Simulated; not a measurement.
# S8Y4K2Cu2, a composed functional: a self-consistent calculation at fixed positions

Program: an electronic-structure code (development build), plane waves with its own PAW datasets. The cell is disordered. It was generated, and needn't be a real material.

## Input

Lengths are in Å, energies in eV and positions fractional. Keys for the starting density, mixing and convergence are left out.

```yaml
crystal:
  lattice:
    - [8.726255, -1.03595, 1.293358]
    - [-0.566982, 7.323228, -0.480658]
    - [1.185569, 0.365381, 6.185294]
  atoms:
    - { symbol: S, position: [0.691544, 0.978198, 0.766274] }
    - { symbol: S, position: [0.261568, 0.384941, 0.840736] }
    - { symbol: S, position: [0.223775, 0.130998, 0.60494] }
    - { symbol: S, position: [0.549372, 0.530638, 0.259811] }
    - { symbol: "Y", position: [0.861229, 0.474952, 0.988899] }
    - { symbol: "Y", position: [0.222211, 0.741702, 0.680178] }
    - { symbol: "Y", position: [0.382016, 0.081276, 0.968031] }
    - { symbol: "Y", position: [0.62445, 0.148309, 0.404923] }
    - { symbol: S, position: [0.948861, 0.15692, 0.738763] }
    - { symbol: S, position: [0.292984, 0.347693, 0.300213] }
    - { symbol: K, position: [0.617068, 0.575864, 0.688529] }
    - { symbol: K, position: [0.991271, 0.881971, 0.380294] }
    - { symbol: S, position: [0.015452, 0.356801, 0.418435] }
    - { symbol: S, position: [0.019289, 0.193081, 0.071149] }
    - { symbol: Cu, position: [0.758652, 0.85044, 0.08832] }
    - { symbol: Cu, position: [0.353921, 0.699298, 0.175431] }
kpoints:
  mp_grid: { grid: [3, 3, 3], shift: [0.0, 0.0, 0.5] }
magnetization:
  spin_polarized: false
scf:
  occupations: { method: fermi_dirac, width: 0.0746 }
  lower_state_search: "off"
hamiltonian:
  pseudopotentials: { kind: paw }
  xc:
    exchange: { pbe: { weight: 1.0, kappa: 0.826, mu: 0.2333 } }
    correlation: pbesol
basis:
  ecutwfc: 420
```

## Result

- Free energy: -39082.4252 eV per cell, -2442.6516 eV per atom (its zero depends on the PAW datasets)
- Energy extrapolated to zero smearing: -39082.3236 eV per cell
- Valence electrons: 148
- k-points at the start of the run: 14
- Spin: not polarised

Electrons near each atom are the smooth valence density's integral over a sphere (radii in Å: S 1.32, Y 1.40, K 1.40, Cu 1.40). The spheres may overlap, only waves up to 11 Å⁻¹ are summed, and the values aren't ionic charges.

| Atom | Electrons |
|---|---|
| S 1 | 5.33 |
| S 2 | 5.33 |
| S 3 | 5.38 |
| S 4 | 5.31 |
| Y 5 | 8.83 |
| Y 6 | 8.77 |
| Y 7 | 8.81 |
| Y 8 | 8.76 |
| S 9 | 5.41 |
| S 10 | 5.36 |
| K 11 | 7.91 |
| K 12 | 7.92 |
| S 13 | 5.26 |
| S 14 | 5.34 |
| Cu 15 | 18.23 |
| Cu 16 | 18.24 |

Long-wave Fourier components of the smooth valence density, as the integral over the cell of the density times exp(-iG·r), in electrons:

| h k l | d, Å | Re | Im |
|---|---|---|---|
| 1 0 0 | 8.234 | -6.34 | -0.94 |
| 0 1 0 | 7.202 | 6.03 | 13.5 |
| 1 -1 0 | 6.074 | 8.05 | 21.0 |
| 0 0 1 | 5.969 | 18.4 | -15.1 |
| 1 0 1 | 5.806 | -2.25 | 15.8 |
| 1 1 0 | 4.941 | 2.28 | -0.32 |
| 1 -1 1 | 4.756 | 16.6 | 7.67 |
| 0 1 1 | 4.706 | 14.6 | 14.2 |
| 0 1 -1 | 4.493 | -12.6 | 11.7 |
| 1 1 1 | 4.316 | -9.70 | -12.8 |
| 1 0 -1 | 4.227 | -5.02 | 1.57 |
| 2 0 0 | 4.117 | -20.7 | 13.7 |
| 2 0 1 | 4.056 | -0.13 | 25.3 |
| 2 -1 0 | 3.940 | 5.07 | 16.2 |

This state isn't known to be the ground state.
